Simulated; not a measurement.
# Nd2Pd2K2O6, PBE: a self-consistent calculation at fixed positions

Program: an electronic-structure code (development build), plane waves with its own PAW datasets. The cell is disordered. It was generated, and needn't be a real material.

## Input

Lengths are in Å, energies in eV and positions fractional. Keys for the starting density, mixing and convergence are left out.

```yaml
crystal:
  lattice:
    - [6.184723, 1.073721, -0.312961]
    - [-0.686547, 4.752719, 0.661924]
    - [0.279287, 0.860975, 7.006096]
  atoms:
    - { symbol: Nd, position: [0.980621, 0.534072, 0.980974] }
    - { symbol: Nd, position: [0.599182, 0.294824, 0.67294] }
    - { symbol: Pd, position: [0.091305, 0.11563, 0.748482] }
    - { symbol: Pd, position: [0.421479, 0.728994, 0.867753] }
    - { symbol: K, position: [0.382208, 0.192463, 0.262573] }
    - { symbol: K, position: [0.906038, 0.844686, 0.452144] }
    - { symbol: O, position: [0.680312, 0.115103, 0.033649] }
    - { symbol: O, position: [0.937806, 0.998671, 0.081251] }
    - { symbol: O, position: [0.059712, 0.330154, 0.442972] }
    - { symbol: O, position: [0.301046, 0.732897, 0.154335] }
    - { symbol: O, position: [0.608761, 0.793531, 0.1822] }
    - { symbol: O, position: [0.772097, 0.348999, 0.294776] }
kpoints:
  mp_grid: { grid: [3, 4, 3], shift: [0.0, 0.5, 0.5] }
magnetization:
  spin_polarized: false
scf:
  occupations: { method: fermi_dirac }
  lower_state_search: "off"
hamiltonian:
  pseudopotentials: { kind: paw }
  xc: pbe
basis:
  ecutwfc: 420
```

## Result

- Free energy: -35075.0651 eV per cell, -2922.9221 eV per atom (its zero depends on the PAW datasets)
- Energy extrapolated to zero smearing: -35074.3589 eV per cell
- Valence electrons: 118
- k-points at the start of the run: 18
- Spin: not polarised

Electrons near each atom are the smooth valence density's integral over a sphere (radii in Å: Nd 1.40, Pd 1.40, K 1.40, O 0.95). The spheres may overlap, only waves up to 11 Å⁻¹ are summed, and the values aren't ionic charges.

| Atom | Electrons |
|---|---|
| Nd 1 | 11.45 |
| Nd 2 | 11.46 |
| Pd 3 | 17.21 |
| Pd 4 | 17.22 |
| K 5 | 7.98 |
| K 6 | 7.97 |
| O 7 | 5.44 |
| O 8 | 5.45 |
| O 9 | 5.41 |
| O 10 | 5.42 |
| O 11 | 5.33 |
| O 12 | 5.40 |

Long-wave Fourier components of the smooth valence density, as its integral over the cell times exp(-iG·r), in electrons:

| h k l | d, Å | Re | Im |
|---|---|---|---|
| 0 0 1 | 6.841 | 18.1 | 8.77 |
| 1 0 0 | 6.284 | 4.88 | -0.51 |
| 0 1 0 | 4.694 | 7.53 | -5.19 |
| 1 0 1 | 4.640 | 3.75 | -3.14 |
| 1 0 -1 | 4.616 | -16.1 | -5.01 |
| 0 1 1 | 4.418 | 3.38 | 20.8 |
| 1 1 0 | 3.796 | 11.1 | -13.3 |
| 1 -1 0 | 3.726 | -1.87 | 9.25 |
| 1 1 1 | 3.651 | 18.5 | 8.04 |
| 1 -1 -1 | 3.578 | -11.1 | 6.40 |
| 0 1 -1 | 3.486 | -3.90 | 13.9 |
| 0 0 2 | 3.421 | -10.8 | 4.11 |
| 0 1 2 | 3.165 | -17.2 | 5.25 |
| 2 0 0 | 3.142 | 19.5 | 0.43 |

This state isn't known to be the ground state.
